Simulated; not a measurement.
# Sb2Na6, r2SCANh: a self-consistent calculation at fixed positions

Program: an electronic-structure code (development build), plane waves with its own PAW datasets. The cell is strained, with displaced atoms. It was generated, and needn't be a real material.

## Input

Lengths are in Å, energies in eV and positions fractional. Keys for the starting density, mixing and convergence are left out.

```yaml
crystal:
  lattice:
    - [5.243202, -0.079131, 0.025491]
    - [-2.69013, 4.68088, 0.024655]
    - [0.045203, 0.076583, 9.353871]
  atoms:
    - { symbol: Sb, position: [0.349247, 0.703856, 0.24292] }
    - { symbol: Sb, position: [0.665962, 0.324125, 0.758293] }
    - { symbol: Na, position: [0.996205, 0.007865, 0.238689] }
    - { symbol: Na, position: [0.963837, 0.986418, 0.755244] }
    - { symbol: Na, position: [0.329806, 0.665511, 0.578471] }
    - { symbol: Na, position: [0.679111, 0.406886, 0.063789] }
    - { symbol: Na, position: [0.330036, 0.649591, 0.882383] }
    - { symbol: Na, position: [0.676187, 0.33773, 0.414584] }
kpoints:
  mp_grid: { grid: [2, 2, 1], shift: [0, 0, 0] }
magnetization:
  spin_polarized: false
scf:
  occupations: { method: fermi_dirac }
hamiltonian:
  pseudopotentials: { kind: paw }
  xc: r2scanh
basis:
  ecutwfc: 500
```

## Result

The hybrid ran on the mesh above. Its free energy and density were then corrected to a 4×4×2 mesh, by adding the change that an r2SCAN run showed between the two meshes.

- Free energy: -21933.5659 eV per cell, -2741.6957 eV per atom (its zero depends on the PAW datasets)
- Valence electrons: 84
- k-points at the start of the run: 4
- Spin: not polarised

Electrons near each atom are the smooth valence density's integral over a sphere (radii in Å: Sb 1.40, Na 1.40). The spheres may overlap, only waves up to 11 Å⁻¹ are summed, and the values aren't ionic charges.

| Atom | Electrons |
|---|---|
| Sb 1 | 13.15 |
| Sb 2 | 13.20 |
| Na 3 | 8.31 |
| Na 4 | 8.30 |
| Na 5 | 8.24 |
| Na 6 | 8.27 |
| Na 7 | 8.27 |
| Na 8 | 8.22 |

Long-wave Fourier components of the smooth valence density, as the integral over the cell of the density times exp(-iG·r), in electrons:

| h k l | d, Å | Re | Im |
|---|---|---|---|
| 0 0 1 | 9.353 | 1.58 | 2.05 |
| 0 0 2 | 4.676 | -25.3 | 2.08 |
| 0 1 0 | 4.639 | -12.4 | 3.06 |
| 1 -1 0 | 4.623 | -11.0 | 0.49 |
| 1 0 0 | 4.506 | -11.9 | 2.85 |
| 0 1 1 | 4.184 | 6.15 | -1.80 |
| 1 -1 1 | 4.146 | 7.82 | -2.83 |
| 1 -1 -1 | 4.143 | -0.68 | -1.18 |
| 0 1 -1 | 4.129 | -9.84 | 2.57 |
| 1 0 1 | 4.086 | -6.20 | 1.12 |
| 1 0 -1 | 4.033 | 7.25 | 1.97 |
| 0 1 2 | 3.321 | -11.3 | -3.44 |
| 1 -1 2 | 3.289 | -6.82 | -7.74 |
| 1 -1 -2 | 3.287 | -7.76 | -1.70 |

This state isn't known to be the ground state.
